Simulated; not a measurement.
# O2Eu2Ta2, PBEsol: a self-consistent calculation at fixed positions

Program: an electronic-structure code (development build), plane waves with its own PAW datasets. The cell is a known structure type with other elements put in, at an estimated volume. It was generated, and needn't be a real material.

## Input

Lengths are in Å, energies in eV and positions fractional. Keys for the starting density, mixing and convergence are left out.

```yaml
crystal:
  lattice:
    - [3.816072, 0.0, 0.0]
    - [0.0, 3.816072, 0.0]
    - [0.0, 0.0, 6.444181]
  atoms:
    - { symbol: O, position: [0.0, 0.0, 0.0] }
    - { symbol: O, position: [0.5, 0.5, 0.0] }
    - { symbol: Eu, position: [0.0, 0.5, 0.17] }
    - { symbol: Eu, position: [0.5, 0.0, 0.83] }
    - { symbol: Ta, position: [0.0, 0.5, 0.63] }
    - { symbol: Ta, position: [0.5, 0.0, 0.37] }
kpoints:
  mp_grid: { grid: [5, 5, 3], shift: [0.0, 0.0, 0.0] }
magnetization:
  spin_polarized: false
scf:
  occupations: { method: fermi_dirac }
  lower_state_search: "off"
hamiltonian:
  pseudopotentials: { kind: paw }
  xc: pbesol
basis:
  ecutwfc: 420
```

## Result

- Free energy: -38051.3463 eV per cell, -6341.8910 eV per atom (its zero depends on the PAW datasets)
- Energy extrapolated to zero smearing: -38050.8030 eV per cell
- Valence electrons: 72
- k-points at the start of the run: 12
- Spin: not polarised

Electrons near each atom are the smooth valence density's integral over a sphere (radii in Å: O 0.95, Eu 1.40, Ta 1.40). The spheres may overlap, only waves up to 11 Å⁻¹ are summed, and the values aren't ionic charges.

| Atom | Electrons |
|---|---|
| O 1 | 5.73 |
| O 2 | 5.73 |
| Eu 3 | 15.37 |
| Eu 4 | 15.37 |
| Ta 5 | 11.10 |
| Ta 6 | 11.10 |

Long-wave Fourier components of the smooth valence density, as its integral over the cell times exp(-iG·r), in electrons:

| h k l | d, Å | Re | Im |
|---|---|---|---|
| 0 0 1 | 6.444 | 10.2 | 0.00 |
| 0 1 1 | 3.284 | 0.00 | 7.91 |
| 0 1 -1 | 3.284 | 0.00 | -7.91 |
| 1 0 1 | 3.284 | 0.00 | -7.91 |
| 1 0 -1 | 3.284 | 0.00 | 7.91 |
| 0 0 2 | 3.222 | -2.42 | 0.00 |
| 1 1 0 | 2.698 | -20.4 | 0.00 |
| 1 -1 0 | 2.698 | -20.4 | 0.00 |
| 1 1 1 | 2.489 | 7.03 | 0.00 |
| 1 1 -1 | 2.489 | 7.03 | 0.00 |
| 1 -1 1 | 2.489 | 7.03 | 0.00 |
| 1 -1 -1 | 2.489 | 7.03 | 0.00 |
| 0 1 2 | 2.462 | 0.00 | 23.1 |
| 0 1 -2 | 2.462 | 0.00 | -23.1 |

This state isn't known to be the ground state.
